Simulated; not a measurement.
# LuRu2Pb2, r2SCAN: a self-consistent calculation at fixed positions

Program: an electronic-structure code (development build), plane waves with its own PAW datasets. The cell is a known structure type with other elements put in, at an estimated volume. It was generated, and needn't be a real material.

## Input

Lengths are in Å, energies in eV and positions fractional. Keys for the starting density, mixing and convergence are left out.

```yaml
crystal:
  lattice:
    - [0.0, 4.60079993, 0.0]
    - [4.60079993, 0.0, 0.0]
    - [2.30039997, 2.30039997, -5.24063514]
  atoms:
    - { symbol: Lu, position: [0.0, 0.0, 0.0] }
    - { symbol: Ru, position: [0.75, 0.25, 0.5] }
    - { symbol: Ru, position: [0.25, 0.75, 0.5] }
    - { symbol: Pb, position: [0.278, 0.278, 0.444] }
    - { symbol: Pb, position: [0.722, 0.722, 0.556] }
kpoints:
  mp_grid: { grid: [4, 4, 4], shift: [0.0, 0.0, 0.5] }
magnetization:
  spin_polarized: false
scf:
  occupations: { method: gaussian, width: 0.0265 }
  lower_state_search: "off"
hamiltonian:
  pseudopotentials: { kind: paw }
  xc: r2scan
basis:
  ecutwfc: 500
```

## Result

- Free energy: -50356.9950 eV per cell, -10071.3990 eV per atom (its zero depends on the PAW datasets)
- Energy extrapolated to zero smearing: -50356.9935 eV per cell
- Valence electrons: 85
- k-points at the start of the run: 11
- Spin: not polarised

Electrons near each atom are the smooth valence density's integral over a sphere (radii in Å: Lu 1.40, Ru 1.40, Pb 1.40). The spheres may overlap, only waves up to 11 Å⁻¹ are summed, and the values aren't ionic charges.

| Atom | Electrons |
|---|---|
| Lu 1 | 22.64 |
| Ru 2 | 16.11 |
| Ru 3 | 16.11 |
| Pb 4 | 13.05 |
| Pb 5 | 13.05 |

Long-wave Fourier components of the smooth valence density, as its integral over the cell times exp(-iG·r), in electrons:

| h k l | d, Å | Re | Im |
|---|---|---|---|
| 0 0 1 | 5.241 | -26.4 | 0.00 |
| 0 1 0 | 4.213 | 16.6 | 0.00 |
| 0 1 1 | 4.213 | 16.6 | 0.00 |
| 1 0 0 | 4.213 | 16.6 | 0.00 |
| 1 0 1 | 4.213 | 16.6 | 0.00 |
| 1 1 1 | 3.253 | 12.9 | 0.00 |
| 1 -1 0 | 3.253 | 12.9 | 0.00 |
| 0 1 2 | 2.782 | 23.2 | 0.00 |
| 0 1 -1 | 2.782 | 23.2 | 0.00 |
| 1 0 2 | 2.782 | 23.2 | 0.00 |
| 1 0 -1 | 2.782 | 23.2 | 0.00 |
| 1 1 0 | 2.764 | 21.5 | 0.00 |
| 1 1 2 | 2.764 | 21.5 | 0.00 |
| 1 -1 1 | 2.764 | 21.5 | 0.00 |

This state isn't known to be the ground state.
